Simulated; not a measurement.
# CoSc, a composed functional: a self-consistent calculation at fixed positions

Program: an electronic-structure code (development build), plane waves with its own PAW datasets. The cell matches entry 1523971 of the Crystallography Open Database, at 0.992 times its volume per atom.

## Input

Lengths are in Å, energies in eV and positions fractional. Keys for the starting density, mixing and convergence are left out.

```yaml
crystal:
  lattice:
    - [3.13695, 0.0, 0.0]
    - [0.0, 3.13695, 0.0]
    - [0.0, 0.0, 3.13695]
  atoms:
    - { symbol: Co, position: [0.0, 0.0, 0.0], spin: 3.0 }
    - { symbol: Sc, position: [0.5, 0.5, 0.5] }
kpoints:
  mp_grid: { grid: [6, 6, 6], shift: [0, 0, 0] }
magnetization:
  spin_polarized: true
scf:
  occupations: { method: fermi_dirac }
hamiltonian:
  pseudopotentials: { kind: paw }
  xc: { exchange: pbe, correlation: pbe, exx: { coeff: 0.212 } }
basis:
  ecutwfc: 420
```

## Result

- Free energy: -7261.4119 eV per cell, -3630.7060 eV per atom (its zero depends on the PAW datasets)
- Energy extrapolated to zero smearing: -7261.4082 eV per cell
- Valence electrons: 28
- k-points at the start of the run: 20
- Spin: collinear
- Total spin moment of the cell: about 0.3 μB

Electrons near each atom are the smooth valence density's integral over a sphere (radii in Å: Co 1.39, Sc 1.40). The spheres may overlap, only waves up to 11 Å⁻¹ are summed, and the values aren't ionic charges. The spin moments are the program's own, from other spheres that don't overlap.

| Atom | Electrons | Spin moment, μB |
|---|---|---|
| Co 1 | 16.75 | 1.46 |
| Sc 2 | 9.72 | -0.52 |

Long-wave Fourier components of the smooth valence density, as its integral over the cell times exp(-iG·r), in electrons:

| h k l | d, Å | Re | Im |
|---|---|---|---|
| 0 0 1 | 3.137 | 6.38 | 0.00 |
| 0 1 0 | 3.137 | 6.38 | 0.00 |
| 1 0 0 | 3.137 | 6.38 | 0.00 |
| 0 1 1 | 2.218 | 15.0 | 0.00 |
| 0 1 -1 | 2.218 | 15.0 | 0.00 |
| 1 0 1 | 2.218 | 15.0 | 0.00 |
| 1 0 -1 | 2.218 | 15.0 | 0.00 |
| 1 1 0 | 2.218 | 15.0 | 0.00 |
| 1 -1 0 | 2.218 | 15.0 | 0.00 |
| 1 1 1 | 1.811 | 5.20 | 0.00 |
| 1 1 -1 | 1.811 | 5.20 | 0.00 |
| 1 -1 1 | 1.811 | 5.20 | 0.00 |
| 1 -1 -1 | 1.811 | 5.20 | 0.00 |
| 0 0 2 | 1.569 | 10.1 | 0.00 |

This state isn't known to be the ground state.
